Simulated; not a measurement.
# F12Na2Mn2Cs4, r2SCAN +U: a self-consistent calculation at fixed positions

Program: an electronic-structure code (development build), plane waves with its own PAW datasets. The cell is disordered. It was generated, and needn't be a real material.

## Input

Lengths are in Å, energies in eV and positions fractional. Keys for the starting density, mixing and convergence are left out.

```yaml
crystal:
  lattice:
    - [7.235469, -2.162505, 0.180478]
    - [1.043963, 7.177135, 0.554764]
    - [0.299302, 0.356782, 7.034305]
  atoms:
    - { symbol: F, position: [0.307529, 0.188378, 0.878136] }
    - { symbol: F, position: [0.798035, 0.856884, 0.196908] }
    - { symbol: F, position: [0.561011, 0.166899, 0.732174] }
    - { symbol: F, position: [0.632388, 0.315791, 0.262292] }
    - { symbol: F, position: [0.584575, 0.669616, 0.470149] }
    - { symbol: F, position: [0.465988, 0.766882, 0.716898] }
    - { symbol: F, position: [0.706058, 0.319484, 0.478807] }
    - { symbol: F, position: [0.280881, 0.707917, 0.169012] }
    - { symbol: F, position: [0.776827, 0.195719, 0.664724] }
    - { symbol: F, position: [0.951012, 0.204862, 0.793549] }
    - { symbol: F, position: [0.908823, 0.659548, 0.60963] }
    - { symbol: F, position: [0.825084, 0.613382, 0.171047] }
    - { symbol: Na, position: [0.786543, 0.930168, 0.517682] }
    - { symbol: Na, position: [0.711663, 0.442736, 0.820103] }
    - { symbol: Mn, position: [0.667096, 0.024411, 0.98155] }
    - { symbol: Mn, position: [0.400856, 0.510182, 0.022394] }
    - { symbol: Cs, position: [0.226932, 0.475274, 0.604162] }
    - { symbol: Cs, position: [0.364168, 0.007635, 0.378756] }
    - { symbol: Cs, position: [0.991322, 0.289643, 0.165164] }
    - { symbol: Cs, position: [0.061549, 0.856027, 0.896226] }
kpoints:
  mp_grid: { grid: [3, 3, 3], shift: [0.5, 0.0, 0.0] }
magnetization:
  spin_polarized: false
scf:
  occupations: { method: fermi_dirac }
  lower_state_search: "off"
hamiltonian:
  pseudopotentials: { kind: paw }
  xc: r2scan
  hubbard: { projectors: atomic, sites: [{ species: Mn, l: d, u_eff: 3.37 }] }
basis:
  ecutwfc: 500
```

## Result

- Free energy: -43229.8184 eV per cell, -2161.4909 eV per atom (its zero depends on the PAW datasets)
- Energy extrapolated to zero smearing: -43229.6443 eV per cell
- Valence electrons: 168
- k-points at the start of the run: 14
- Spin: not polarised

Electrons near each atom are the smooth valence density's integral over a sphere (radii in Å: F 0.96, Na 1.40, Mn 1.40, Cs 1.40). The spheres may overlap, only waves up to 11 Å⁻¹ are summed, and the values aren't ionic charges.

| Atom | Electrons |
|---|---|
| F 1 | 6.65 |
| F 2 | 6.64 |
| F 3 | 6.69 |
| F 4 | 6.63 |
| F 5 | 6.60 |
| F 6 | 6.63 |
| F 7 | 6.61 |
| F 8 | 6.69 |
| F 9 | 6.72 |
| F 10 | 6.72 |
| F 11 | 6.70 |
| F 12 | 6.61 |
| Na 13 | 8.27 |
| Na 14 | 8.26 |
| Mn 15 | 13.82 |
| Mn 16 | 13.77 |
| Cs 17 | 6.71 |
| Cs 18 | 6.69 |
| Cs 19 | 6.70 |
| Cs 20 | 6.73 |

Eigenvalues of the Hubbard occupation matrices (for one spin):

- Mn 15 3d: 0.03 0.07 0.86 0.98 0.99
- Mn 16 3d: 0.02 0.05 0.93 0.97 0.98

Long-wave Fourier components of the smooth valence density, as its integral over the cell times exp(-iG·r), in electrons:

| h k l | d, Å | Re | Im |
|---|---|---|---|
| 1 0 0 | 7.458 | -18.5 | 33.0 |
| 0 1 0 | 7.127 | -2.35 | -5.35 |
| 0 0 1 | 6.971 | 11.7 | 13.2 |
| 1 -1 0 | 5.592 | -6.23 | 10.8 |
| 0 1 1 | 5.377 | 14.9 | 1.17 |
| 1 0 1 | 5.281 | -5.73 | -13.0 |
| 1 0 -1 | 4.923 | -1.03 | -12.2 |
| 1 1 0 | 4.802 | 13.2 | 14.3 |
| 0 1 -1 | 4.665 | -14.7 | -10.8 |
| 1 -1 -1 | 4.491 | 8.54 | 13.3 |
| 1 -1 1 | 4.244 | 2.96 | 0.94 |
| 1 1 1 | 4.242 | 6.31 | 13.5 |
| 2 0 0 | 3.729 | -21.9 | 11.1 |
| 1 1 -1 | 3.719 | 4.67 | 7.58 |

This state isn't known to be the ground state.
